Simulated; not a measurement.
# K2SeAs2, a composed functional: a self-consistent calculation at fixed positions

Program: an electronic-structure code (development build), plane waves with its own PAW datasets. The cell is a known structure type with other elements put in, at an estimated volume. It was generated, and needn't be a real material.

## Input

Lengths are in Å, energies in eV and positions fractional. Keys for the starting density, mixing and convergence are left out.

```yaml
crystal:
  lattice:
    - [0.0, 4.394277, 0.0]
    - [4.394277, 0.0, 0.0]
    - [2.197138, 2.197138, -7.136142]
  atoms:
    - { symbol: K, position: [0.6574, 0.6574, 0.6852] }
    - { symbol: K, position: [0.3426, 0.3426, 0.3148] }
    - { symbol: Se, position: [0.0, 0.0, 0.0] }
    - { symbol: As, position: [0.8686, 0.8686, 0.2628] }
    - { symbol: As, position: [0.1314, 0.1314, 0.7372] }
kpoints:
  mp_grid: { grid: [4, 4, 3], shift: [0.5, 0.5, 0.0] }
magnetization:
  spin_polarized: false
scf:
  occupations: { method: fermi_dirac, width: 0.0253 }
  lower_state_search: "off"
hamiltonian:
  pseudopotentials: { kind: paw }
  xc: { exchange: r2scan, correlation: pbe }
basis:
  ecutwfc: 500
```

## Result

- Free energy: -18286.1976 eV per cell, -3657.2395 eV per atom (its zero depends on the PAW datasets)
- Energy extrapolated to zero smearing: -18286.1938 eV per cell
- Valence electrons: 64
- k-points at the start of the run: 16
- Spin: not polarised

Electrons near each atom are the smooth valence density's integral over a sphere (radii in Å: K 1.40, Se 1.40, As 1.40). The spheres may overlap, only waves up to 11 Å⁻¹ are summed, and the values aren't ionic charges.

| Atom | Electrons |
|---|---|
| K 1 | 7.93 |
| K 2 | 7.93 |
| Se 3 | 16.61 |
| As 4 | 14.93 |
| As 5 | 14.93 |

Long-wave Fourier components of the smooth valence density, as its integral over the cell times exp(-iG·r), in electrons:

| h k l | d, Å | Re | Im |
|---|---|---|---|
| 0 0 1 | 7.136 | 6.13 | 0.00 |
| 0 1 0 | 4.200 | 22.3 | 0.00 |
| 0 1 1 | 4.200 | 22.3 | 0.00 |
| 1 0 0 | 4.200 | 22.3 | 0.00 |
| 1 0 1 | 4.200 | 22.3 | 0.00 |
| 0 0 2 | 3.568 | -18.4 | 0.00 |
| 0 1 2 | 3.228 | 5.29 | 0.00 |
| 1 0 2 | 3.228 | 5.29 | 0.00 |
| 0 1 -1 | 3.228 | 5.29 | 0.00 |
| 1 0 -1 | 3.228 | 5.29 | 0.00 |
| 1 1 1 | 3.107 | 41.9 | 0.00 |
| 1 -1 0 | 3.107 | 41.9 | 0.00 |
| 1 1 0 | 2.849 | 5.18 | 0.00 |
| 1 1 2 | 2.849 | 5.18 | 0.00 |

This state isn't known to be the ground state.
